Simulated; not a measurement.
# RhO6ReBa2Rb2MoNaF6, r2SCAN: a self-consistent calculation at fixed positions

Program: an electronic-structure code (development build), plane waves with its own PAW datasets. The cell is a stack of two films. It was generated, and needn't be a real material.

## Input

Lengths are in Å, energies in eV and positions fractional. Keys for the starting density, mixing and convergence are left out.

```yaml
crystal:
  lattice:
    - [5.84607, 0.032912, -0.041046]
    - [2.951538, 5.082481, -0.050208]
    - [-0.072432, -0.060489, 10.37565]
  atoms:
    - { symbol: Rh, position: [0.27757, 0.989702, 0.155123] }
    - { symbol: O, position: [0.438311, 0.679874, 0.05861] }
    - { symbol: O, position: [0.951509, 0.15465, 0.053963] }
    - { symbol: O, position: [0.114277, 0.316626, 0.264765] }
    - { symbol: O, position: [0.607248, 0.830535, 0.264573] }
    - { symbol: O, position: [0.11396, 0.830936, 0.258725] }
    - { symbol: O, position: [0.441169, 0.186088, 0.046902] }
    - { symbol: Re, position: [0.956247, 0.638514, 0.369867] }
    - { symbol: Ba, position: [0.930228, 0.651929, 0.048815] }
    - { symbol: Ba, position: [0.617841, 0.31957, 0.265653] }
    - { symbol: Rb, position: [0.262442, 0.168566, 0.50968] }
    - { symbol: Rb, position: [0.592352, 0.483074, 0.766855] }
    - { symbol: Mo, position: [0.26572, 0.160976, 0.88132] }
    - { symbol: Na, position: [0.917763, 0.836177, 0.631023] }
    - { symbol: F, position: [0.282354, 0.65025, 0.497316] }
    - { symbol: F, position: [0.746731, 0.647083, 0.499573] }
    - { symbol: F, position: [0.554237, 0.001613, 0.759754] }
    - { symbol: F, position: [0.085228, 0.026693, 0.758851] }
    - { symbol: F, position: [0.110639, 0.470445, 0.767017] }
    - { symbol: F, position: [0.75607, 0.160306, 0.49942] }
kpoints:
  mp_grid: { grid: [4, 4, 2], shift: [0.5, 0.5, 0.0] }
magnetization:
  spin_polarized: false
scf:
  occupations: { method: fermi_dirac }
  lower_state_search: "off"
hamiltonian:
  pseudopotentials: { kind: paw }
  xc: r2scan
basis:
  ecutwfc: 500
```

## Result

- Free energy: -50514.1580 eV per cell, -2525.7079 eV per atom (its zero depends on the PAW datasets)
- Energy extrapolated to zero smearing: -50513.9128 eV per cell
- Valence electrons: 171
- k-points at the start of the run: 16
- Spin: not polarised

Electrons near each atom are the smooth valence density's integral over a sphere (radii in Å: Rh 1.40, O 0.95, Re 1.40, Ba 1.40, Rb 1.40, Mo 1.40, Na 1.40, F 0.96). The spheres may overlap, only waves up to 11 Å⁻¹ are summed, and the values aren't ionic charges.

| Atom | Electrons |
|---|---|
| Rh 1 | 16.98 |
| O 2 | 5.65 |
| O 3 | 5.60 |
| O 4 | 5.73 |
| O 5 | 5.68 |
| O 6 | 5.66 |
| O 7 | 5.62 |
| Re 8 | 13.97 |
| Ba 9 | 7.40 |
| Ba 10 | 7.38 |
| Rb 11 | 7.54 |
| Rb 12 | 7.47 |
| Mo 13 | 12.82 |
| Na 14 | 8.54 |
| F 15 | 6.69 |
| F 16 | 6.84 |
| F 17 | 6.78 |
| F 18 | 6.75 |
| F 19 | 6.77 |
| F 20 | 6.72 |

Long-wave Fourier components of the smooth valence density, as its integral over the cell times exp(-iG·r), in electrons:

| h k l | d, Å | Re | Im |
|---|---|---|---|
| 0 0 1 | 10.374 | -0.28 | -14.4 |
| 0 0 2 | 5.187 | -9.53 | -4.71 |
| 1 1 0 | 5.088 | -20.9 | -7.06 |
| 0 1 0 | 5.066 | 14.8 | 2.82 |
| 1 0 0 | 5.039 | 11.9 | -18.3 |
| 1 1 -1 | 4.601 | 4.57 | -19.0 |
| 0 1 -1 | 4.573 | 2.89 | -16.3 |
| 1 0 -1 | 4.544 | -9.37 | -18.0 |
| 1 1 1 | 4.536 | -11.0 | -20.5 |
| 0 1 1 | 4.531 | 24.6 | -14.3 |
| 1 0 1 | 4.521 | -13.6 | -22.0 |
| 1 1 -2 | 3.665 | 9.43 | 20.1 |
| 0 1 -2 | 3.645 | -14.6 | 17.6 |
| 1 0 -2 | 3.626 | -0.41 | 2.33 |

This state isn't known to be the ground state.
